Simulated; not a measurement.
# Nb2P2, LDA +U: a self-consistent calculation at fixed positions

Program: an electronic-structure code (development build), plane waves with its own PAW datasets. The cell is a known structure type with other elements put in, at an estimated volume. It was generated, and needn't be a real material.

## Input

Lengths are in Å, energies in eV and positions fractional. Keys for the starting density, mixing and convergence are left out.

```yaml
crystal:
  lattice:
    - [2.6481332, 2.6481332, 0.0]
    - [-2.6481332, 2.6481332, 0.0]
    - [0.0, 0.0, 5.2962664]
  atoms:
    - { symbol: Nb, position: [0.0, 0.0, 0.0], spin: 2.0 }
    - { symbol: Nb, position: [0.5, 0.5, 0.5], spin: -2.0 }
    - { symbol: P, position: [0.0, 0.0, 0.5] }
    - { symbol: P, position: [0.5, 0.5, 0.0] }
kpoints:
  mp_grid: { grid: [5, 5, 4], shift: [0.0, 0.0, 0.5] }
magnetization:
  spin_polarized: true
scf:
  occupations: { method: gaussian, width: 0.0314 }
hamiltonian:
  pseudopotentials: { kind: paw }
  xc: lda
  hubbard:
    projectors: all-electron-ortho-atomic
    sites: [{ species: Nb, l: d, u_eff: 3.33 }]
basis:
  ecutwfc: 420
```

## Result

- Free energy: -10331.2685 eV per cell, -2582.8171 eV per atom (its zero depends on the PAW datasets)
- Energy extrapolated to zero smearing: -10331.2681 eV per cell
- Valence electrons: 36
- k-points at the start of the run: 50 (the crystal's symmetry wasn't imposed)
- Spin: collinear
- Total spin moment of the cell: about 0.2 μB

Electrons near each atom are the smooth valence density's integral over a sphere (radii in Å: Nb 1.40, P 1.39). The spheres may overlap, only waves up to 11 Å⁻¹ are summed, and the values aren't ionic charges. The spin moments are the program's own, from other spheres that don't overlap.

| Atom | Electrons | Spin moment, μB |
|---|---|---|
| Nb 1 | 11.22 | 1.02 |
| Nb 2 | 11.20 | -0.92 |
| P 3 | 4.76 | 0.02 |
| P 4 | 4.76 | -0.01 |

Long-wave Fourier components of the smooth valence density, as its integral over the cell times exp(-iG·r), in electrons:

| h k l | d, Å | Re | Im |
|---|---|---|---|
| 0 1 1 | 3.058 | 10.0 | 0.00 |
| 0 1 -1 | 3.058 | 10.0 | 0.00 |
| 1 0 1 | 3.058 | 10.0 | 0.00 |
| 1 0 -1 | 3.058 | 10.0 | 0.00 |
| 0 0 2 | 2.648 | 14.0 | 0.00 |
| 1 1 0 | 2.648 | 14.2 | 0.00 |
| 1 -1 0 | 2.648 | 14.3 | 0.00 |
| 1 1 1 | 2.369 | 0.03 | 0.00 |
| 1 1 -1 | 2.369 | 0.03 | 0.00 |
| 0 2 0 | 1.873 | 6.82 | 0.00 |
| 1 1 2 | 1.873 | 6.84 | 0.00 |
| 1 1 -2 | 1.873 | 6.84 | 0.00 |
| 1 -1 2 | 1.873 | 6.84 | 0.00 |
| 1 -1 -2 | 1.873 | 6.84 | 0.00 |

This state isn't known to be the ground state.
